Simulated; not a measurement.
# Bi4Au8, PBEsol: a self-consistent calculation at fixed positions

Program: an electronic-structure code (development build), plane waves with its own PAW datasets. The cell is a known structure type with other elements put in, at an estimated volume. It was generated, and needn't be a real material.

## Input

Lengths are in Å, energies in eV and positions fractional. Keys for the starting density, mixing and convergence are left out.

```yaml
crystal:
  lattice:
    - [13.195125, 0.0, 0.0]
    - [0.0, 3.868089, 0.0]
    - [-1.442594, 0.0, 8.190658]
  atoms:
    - { symbol: Bi, position: [0.09766, 0.25, 0.38765] }
    - { symbol: Bi, position: [0.90234, 0.75, 0.61235] }
    - { symbol: Bi, position: [0.60739, 0.25, 0.64977] }
    - { symbol: Bi, position: [0.39261, 0.75, 0.35023] }
    - { symbol: Au, position: [0.52073, 0.25, 0.36406] }
    - { symbol: Au, position: [0.47927, 0.75, 0.63594] }
    - { symbol: Au, position: [0.91175, 0.25, 0.78944] }
    - { symbol: Au, position: [0.08825, 0.75, 0.21056] }
    - { symbol: Au, position: [0.91334, 0.25, 0.41071] }
    - { symbol: Au, position: [0.08666, 0.75, 0.58929] }
    - { symbol: Au, position: [0.27787, 0.25, 0.44869] }
    - { symbol: Au, position: [0.72213, 0.75, 0.55131] }
kpoints:
  mp_grid: { grid: [2, 5, 3], shift: [0.0, 0.0, 0.0] }
magnetization:
  spin_polarized: false
scf:
  occupations: { method: fermi_dirac }
  lower_state_search: "off"
hamiltonian:
  pseudopotentials: { kind: paw }
  xc: pbesol
basis:
  ecutwfc: 420
```

## Result

- Free energy: -153007.9611 eV per cell, -12750.6634 eV per atom (its zero depends on the PAW datasets)
- Energy extrapolated to zero smearing: -153007.8714 eV per cell
- Valence electrons: 212
- k-points at the start of the run: 12
- Spin: not polarised

Electrons near each atom are the smooth valence density's integral over a sphere (radii in Å: Bi 1.40, Au 1.40). The spheres may overlap, only waves up to 11 Å⁻¹ are summed, and the values aren't ionic charges.

| Atom | Electrons |
|---|---|
| Bi 1 | 13.70 |
| Bi 2 | 13.70 |
| Bi 3 | 13.25 |
| Bi 4 | 13.25 |
| Au 5 | 18.14 |
| Au 6 | 18.14 |
| Au 7 | 18.08 |
| Au 8 | 18.08 |
| Au 9 | 18.12 |
| Au 10 | 18.12 |
| Au 11 | 18.12 |
| Au 12 | 18.12 |

Long-wave Fourier components of the smooth valence density, as its integral over the cell times exp(-iG·r), in electrons:

| h k l | d, Å | Re | Im |
|---|---|---|---|
| 1 0 0 | 12.995 | 21.0 | 0.00 |
| 0 0 1 | 8.191 | -115 | 0.00 |
| 1 0 -1 | 7.545 | 45.2 | 0.00 |
| 2 0 0 | 6.498 | 45.9 | 0.00 |
| 1 0 1 | 6.443 | -31.5 | 0.00 |
| 2 0 -1 | 5.584 | 1.31 | 0.00 |
| 2 0 1 | 4.708 | -20.4 | 0.00 |
| 3 0 0 | 4.332 | -13.5 | 0.00 |
| 3 0 -1 | 4.137 | 27.8 | 0.00 |
| 1 0 -2 | 4.116 | -20.3 | 0.00 |
| 0 0 2 | 4.095 | 3.20 | 0.00 |
| 2 0 -2 | 3.772 | 2.52 | 0.00 |
| 1 0 2 | 3.725 | 12.1 | 0.00 |
| 1 1 0 | 3.707 | 6.06 | 0.00 |

This state isn't known to be the ground state.
